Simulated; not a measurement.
# Rh2Ta, PBEsol: a self-consistent calculation at fixed positions

Program: an electronic-structure code (development build), plane waves with its own PAW datasets. The cell is a known structure type with other elements put in, then strained and with its atoms displaced. It was generated, and needn't be a real material.

## Input

Lengths are in Å, energies in eV and positions fractional. Keys for the starting density, mixing and convergence are left out.

```yaml
crystal:
  lattice:
    - [0.013157, -0.06191, 3.74151]
    - [2.851697, 0.038953, 0.010053]
    - [1.475742, 4.393, -1.934312]
  atoms:
    - { symbol: Rh, position: [0.297105, 0.812888, 0.647383] }
    - { symbol: Rh, position: [0.624406, 0.33173, 0.296262] }
    - { symbol: Ta, position: [0.972828, 0.061445, 0.957678] }
kpoints:
  mp_grid: { grid: [5, 7, 4], shift: [0.0, 0.0, 0.5] }
magnetization:
  spin_polarized: false
scf:
  occupations: { method: fermi_dirac }
  lower_state_search: "off"
hamiltonian:
  pseudopotentials: { kind: paw }
  xc: pbesol
basis:
  ecutwfc: 420
```

## Result

- Free energy: -22484.9356 eV per cell, -7494.9785 eV per atom (its zero depends on the PAW datasets)
- Energy extrapolated to zero smearing: -22484.8910 eV per cell
- Valence electrons: 47
- k-points at the start of the run: 70
- Spin: not polarised

Electrons near each atom are the smooth valence density's integral over a sphere (radii in Å: Rh 1.40, Ta 1.40). The spheres may overlap, only waves up to 11 Å⁻¹ are summed, and the values aren't ionic charges.

| Atom | Electrons |
|---|---|
| Rh 1 | 16.50 |
| Rh 2 | 16.45 |
| Ta 3 | 11.34 |

Long-wave Fourier components of the smooth valence density, as its integral over the cell times exp(-iG·r), in electrons:

| h k l | d, Å | Re | Im |
|---|---|---|---|
| 0 0 1 | 4.340 | -3.13 | 0.26 |
| 1 0 -1 | 3.476 | -5.07 | -1.63 |
| 1 0 0 | 3.395 | -4.44 | -1.70 |
| 0 1 1 | 2.730 | -10.6 | 3.99 |
| 0 1 0 | 2.687 | 4.20 | -1.62 |
| 1 0 -2 | 2.325 | 20.4 | -3.35 |
| 1 1 0 | 2.276 | 18.0 | -3.84 |
| 1 -1 -1 | 2.259 | 16.1 | 8.16 |
| 1 0 1 | 2.253 | 18.2 | 8.25 |
| 0 0 2 | 2.170 | -4.92 | -1.04 |
| 0 1 2 | 2.058 | 15.0 | -0.64 |
| 1 -1 -2 | 2.038 | 3.98 | 0.25 |
| 1 1 1 | 2.017 | 3.68 | 0.18 |
| 1 1 -1 | 2.014 | -7.03 | 2.47 |

This state isn't known to be the ground state.
